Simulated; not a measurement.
# Cs2Lu2Cd2Te5, r2SCAN: a self-consistent calculation at fixed positions

Program: an electronic-structure code (development build), plane waves with its own PAW datasets. The cell is a crystal's, with a point defect. It was generated, and needn't be a real material.

## Input

Lengths are in Å, energies in eV and positions fractional. Keys for the starting density, mixing and convergence are left out.

```yaml
crystal:
  lattice:
    - [4.297656, -0.023344, 0.064819]
    - [2.19306, -8.289075, 0.061933]
    - [-0.170244, 0.040924, -11.29897]
  atoms:
    - { symbol: Cs, position: [0.785542, 0.492351, 0.237891] }
    - { symbol: Cs, position: [0.28767, 0.493573, 0.751425] }
    - { symbol: Lu, position: [0.982397, 0.001624, 0.5109] }
    - { symbol: Lu, position: [0.984724, 0.9948, 0.999576] }
    - { symbol: Cd, position: [0.455485, 0.083918, 0.242528] }
    - { symbol: Cd, position: [0.568914, 0.931196, 0.762682] }
    - { symbol: Te, position: [0.392318, 0.25681, 0.462777] }
    - { symbol: Te, position: [0.61714, 0.744261, 0.555964] }
    - { symbol: Te, position: [0.391537, 0.239574, 0.033145] }
    - { symbol: Te, position: [0.055464, 0.876391, 0.256805] }
    - { symbol: Te, position: [0.871912, 0.155511, 0.760142] }
kpoints:
  mp_grid: { grid: [4, 2, 2], shift: [0.5, 0.0, 0.0] }
magnetization:
  spin_polarized: false
scf:
  occupations: { method: fermi_dirac }
  lower_state_search: "off"
hamiltonian:
  pseudopotentials: { kind: paw }
  xc: r2scan
basis:
  ecutwfc: 500
```

## Result

- Free energy: -92380.5626 eV per cell, -8398.2330 eV per atom (its zero depends on the PAW datasets)
- Energy extrapolated to zero smearing: -92380.5612 eV per cell
- Valence electrons: 188
- k-points at the start of the run: 8
- Spin: not polarised

Electrons near each atom are the smooth valence density's integral over a sphere (radii in Å: Cs 1.40, Lu 1.40, Cd 1.40, Te 1.40). The spheres may overlap, only waves up to 11 Å⁻¹ are summed, and the values aren't ionic charges.

| Atom | Electrons |
|---|---|
| Cs 1 | 6.69 |
| Cs 2 | 6.71 |
| Lu 3 | 22.74 |
| Lu 4 | 22.72 |
| Cd 5 | 18.84 |
| Cd 6 | 18.81 |
| Te 7 | 14.21 |
| Te 8 | 14.21 |
| Te 9 | 14.27 |
| Te 10 | 14.27 |
| Te 11 | 14.31 |

Long-wave Fourier components of the smooth valence density, as its integral over the cell times exp(-iG·r), in electrons:

| h k l | d, Å | Re | Im |
|---|---|---|---|
| 0 0 1 | 11.295 | -10.9 | 0.35 |
| 0 1 0 | 8.277 | 83.6 | -18.4 |
| 0 1 -1 | 6.698 | 9.98 | -13.5 |
| 0 1 1 | 6.654 | -2.67 | -13.4 |
| 0 0 2 | 5.647 | 4.13 | -7.69 |
| 0 1 -2 | 4.680 | -0.42 | -9.78 |
| 0 1 2 | 4.650 | 14.0 | -8.65 |
| 1 1 0 | 4.169 | 7.82 | 20.6 |
| 1 0 0 | 4.148 | 1.68 | 4.11 |
| 0 2 0 | 4.138 | 27.7 | -0.48 |
| 1 1 -1 | 3.951 | -4.37 | 3.48 |
| 1 0 -1 | 3.928 | 26.5 | -4.49 |
| 0 2 -1 | 3.895 | 15.0 | -1.12 |
| 0 2 1 | 3.877 | 9.05 | -0.40 |

This state isn't known to be the ground state.
